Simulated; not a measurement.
# NiSbDy, r2SCAN: a self-consistent calculation at fixed positions

Program: an electronic-structure code (development build), plane waves with its own PAW datasets. The cell is strained, with displaced atoms. It was generated, and needn't be a real material.

## Input

Lengths are in Å, energies in eV and positions fractional. Keys for the starting density, mixing and convergence are left out.

```yaml
crystal:
  lattice:
    - [-0.040467, 3.220399, 3.185733]
    - [2.952393, 0.063926, 3.081341]
    - [3.043464, 3.207078, -0.027145]
  atoms:
    - { symbol: Ni, position: [0.269112, 0.227701, 0.23905], spin: 2.0 }
    - { symbol: Sb, position: [0.025607, 0.973447, 0.001273], spin: 0.0 }
    - { symbol: Dy, position: [0.506084, 0.519797, 0.500218], spin: 5.0 }
kpoints:
  mp_grid: { grid: [5, 5, 5], shift: [0.5, 0.5, 0.0] }
magnetization:
  spin_polarized: true
scf:
  occupations: { method: fermi_dirac }
hamiltonian:
  pseudopotentials: { kind: paw }
  xc: r2scan
basis:
  ecutwfc: 500
```

## Result

- Free energy: -22965.1044 eV per cell, -7655.0348 eV per atom (its zero depends on the PAW datasets)
- Energy extrapolated to zero smearing: -22965.0911 eV per cell
- Valence electrons: 53
- k-points at the start of the run: 63
- Spin: collinear
- Total spin moment of the cell: about 5.0 μB

Electrons near each atom are the smooth valence density's integral over a sphere (radii in Å: Ni 1.38, Sb 1.40, Dy 1.40). The spheres may overlap, only waves up to 11 Å⁻¹ are summed, and the values aren't ionic charges. The spin moments are the program's own, from other spheres that don't overlap.

| Atom | Electrons | Spin moment, μB |
|---|---|---|
| Ni 1 | 17.96 | -0.01 |
| Sb 2 | 13.36 | -0.02 |
| Dy 3 | 17.97 | 4.91 |

Long-wave Fourier components of the smooth valence density, as its integral over the cell times exp(-iG·r), in electrons:

| h k l | d, Å | Re | Im |
|---|---|---|---|
| 1 0 0 | 3.655 | -5.82 | -15.9 |
| 0 0 1 | 3.638 | -2.89 | -14.9 |
| 1 1 1 | 3.590 | -5.03 | 17.0 |
| 0 1 0 | 3.494 | -1.81 | -11.1 |
| 1 0 1 | 3.181 | 8.22 | -1.35 |
| 1 1 0 | 3.144 | 8.06 | -2.33 |
| 0 1 1 | 3.016 | 7.86 | -3.02 |
| 2 1 1 | 2.264 | 27.8 | -3.42 |
| 1 0 -1 | 2.225 | 27.3 | -3.51 |
| 0 1 -1 | 2.209 | 27.2 | 0.78 |
| 1 1 2 | 2.207 | 27.2 | 0.16 |
| 1 -1 0 | 2.170 | 26.2 | -4.14 |
| 1 2 1 | 2.131 | 25.7 | 0.94 |
| 2 1 0 | 1.924 | -1.50 | 10.8 |

This state isn't known to be the ground state. An open f shell has many self-consistent states, and a run often ends in a higher one.
